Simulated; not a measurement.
# Yb4Cd4Au4, PBE: a self-consistent calculation at fixed positions

Program: an electronic-structure code (development build), plane waves with its own PAW datasets. The cell is disordered. It was generated, and needn't be a real material.

## Input

Lengths are in Å, energies in eV and positions fractional. Keys for the starting density, mixing and convergence are left out.

```yaml
crystal:
  lattice:
    - [6.795038, -0.955484, -0.1247]
    - [0.510953, 5.937438, 0.61948]
    - [0.512981, 0.224566, 6.834189]
  atoms:
    - { symbol: Yb, position: [0.453984, 0.716183, 0.276459] }
    - { symbol: Yb, position: [0.940403, 0.843036, 0.732548] }
    - { symbol: Yb, position: [0.148987, 0.466538, 0.014923] }
    - { symbol: Yb, position: [0.721549, 0.228474, 0.989782] }
    - { symbol: Cd, position: [0.538148, 0.658308, 0.854877] }
    - { symbol: Cd, position: [0.466653, 0.075569, 0.674165] }
    - { symbol: Cd, position: [0.393962, 0.202646, 0.292959] }
    - { symbol: Cd, position: [0.996564, 0.716606, 0.329739] }
    - { symbol: Au, position: [0.226813, 0.414666, 0.593441] }
    - { symbol: Au, position: [0.714344, 0.403318, 0.481738] }
    - { symbol: Au, position: [0.225349, 0.992879, 0.997546] }
    - { symbol: Au, position: [0.007447, 0.172952, 0.377631] }
kpoints:
  mp_grid: { grid: [3, 3, 3], shift: [0.5, 0.5, 0.0] }
magnetization:
  spin_polarized: false
scf:
  occupations: { method: fermi_dirac }
  lower_state_search: "off"
hamiltonian:
  pseudopotentials: { kind: paw }
  xc: pbe
basis:
  ecutwfc: 420
```

## Result

- Free energy: -140796.7078 eV per cell, -11733.0590 eV per atom (its zero depends on the PAW datasets)
- Energy extrapolated to zero smearing: -140796.4829 eV per cell
- Valence electrons: 252
- k-points at the start of the run: 14
- Spin: not polarised

Electrons near each atom are the smooth valence density's integral over a sphere (radii in Å: Yb 1.40, Cd 1.40, Au 1.40). The spheres may overlap, only waves up to 11 Å⁻¹ are summed, and the values aren't ionic charges.

| Atom | Electrons |
|---|---|
| Yb 1 | 22.11 |
| Yb 2 | 22.06 |
| Yb 3 | 22.20 |
| Yb 4 | 22.03 |
| Cd 5 | 18.88 |
| Cd 6 | 18.96 |
| Cd 7 | 19.04 |
| Cd 8 | 18.86 |
| Au 9 | 17.89 |
| Au 10 | 17.90 |
| Au 11 | 17.94 |
| Au 12 | 17.98 |

Long-wave Fourier components of the smooth valence density, as its integral over the cell times exp(-iG·r), in electrons:

| h k l | d, Å | Re | Im |
|---|---|---|---|
| 1 0 0 | 6.840 | -4.87 | -22.8 |
| 0 0 1 | 6.776 | 0.20 | -7.55 |
| 0 1 0 | 5.919 | -6.76 | -11.7 |
| 1 0 1 | 4.965 | -20.6 | -9.34 |
| 0 1 1 | 4.817 | -3.36 | 16.3 |
| 1 0 -1 | 4.676 | 10.7 | -4.36 |
| 1 -1 0 | 4.623 | -1.58 | -7.39 |
| 1 1 0 | 4.342 | 0.97 | 8.33 |
| 0 1 -1 | 4.168 | 11.5 | -5.66 |
| 1 -1 -1 | 3.955 | -21.7 | 5.62 |
| 1 1 1 | 3.922 | -6.97 | -12.8 |
| 1 -1 1 | 3.696 | -14.2 | 25.5 |
| 1 1 -1 | 3.437 | 30.2 | 0.67 |
| 2 0 0 | 3.420 | 26.5 | -1.99 |

This state isn't known to be the ground state.
